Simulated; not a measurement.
# Ba2Yb2, PBE: a self-consistent calculation at fixed positions

Program: an electronic-structure code (development build), plane waves with its own PAW datasets. The cell is a known structure type with other elements put in, at an estimated volume. It was generated, and needn't be a real material.

## Input

Lengths are in Å, energies in eV and positions fractional. Keys for the starting density, mixing and convergence are left out.

```yaml
crystal:
  lattice:
    - [3.08506599, 6.17013197, 3.08506599]
    - [3.08506599, 0.0, 3.08506599]
    - [-3.08506599, 0.0, 3.08506599]
  atoms:
    - { symbol: Ba, position: [0.0, 0.0, 0.0] }
    - { symbol: Ba, position: [0.5, 0.0, 0.5] }
    - { symbol: Yb, position: [0.0, 0.5, 0.5] }
    - { symbol: Yb, position: [0.5, 0.5, 0.0] }
kpoints:
  mp_grid: { grid: [3, 5, 4], shift: [0.5, 0.5, 0.0] }
magnetization:
  spin_polarized: true
scf:
  occupations: { method: fermi_dirac }
hamiltonian:
  pseudopotentials: { kind: paw }
  xc: pbe
basis:
  ecutwfc: 420
```

## Result

- Free energy: -39484.7194 eV per cell, -9871.1798 eV per atom (its zero depends on the PAW datasets)
- Energy extrapolated to zero smearing: -39484.6408 eV per cell
- Valence electrons: 68
- k-points at the start of the run: 24
- Spin: collinear, with every site's spin moment under 0.01 μB

Electrons near each atom are the smooth valence density's integral over a sphere (radii in Å: Ba 1.40, Yb 1.40). The spheres may overlap, only waves up to 11 Å⁻¹ are summed, and the values aren't ionic charges.

| Atom | Electrons |
|---|---|
| Ba 1 | 7.64 |
| Ba 2 | 7.64 |
| Yb 3 | 22.27 |
| Yb 4 | 22.27 |

Long-wave Fourier components of the smooth valence density, as its integral over the cell times exp(-iG·r), in electrons:

| h k l | d, Å | Re | Im |
|---|---|---|---|
| 1 0 1 | 3.562 | -27.0 | 0.00 |
| 1 0 -1 | 3.562 | -27.0 | 0.00 |
| 0 1 0 | 3.562 | -27.0 | 0.00 |
| 2 1 0 | 3.562 | -27.0 | 0.00 |
| 1 1 1 | 3.085 | 40.2 | 0.00 |
| 1 1 -1 | 3.085 | 40.2 | 0.00 |
| 2 0 0 | 3.085 | 40.3 | 0.00 |
| 0 0 2 | 2.182 | 28.9 | 0.00 |
| 2 2 0 | 2.182 | 28.9 | 0.00 |
| 1 -1 1 | 2.182 | 28.9 | 0.00 |
| 1 -1 -1 | 2.182 | 28.9 | 0.00 |
| 3 1 1 | 2.182 | 28.9 | 0.00 |
| 3 1 -1 | 2.182 | 28.9 | 0.00 |
| 0 1 2 | 1.860 | -20.8 | 0.00 |

This state isn't known to be the ground state.
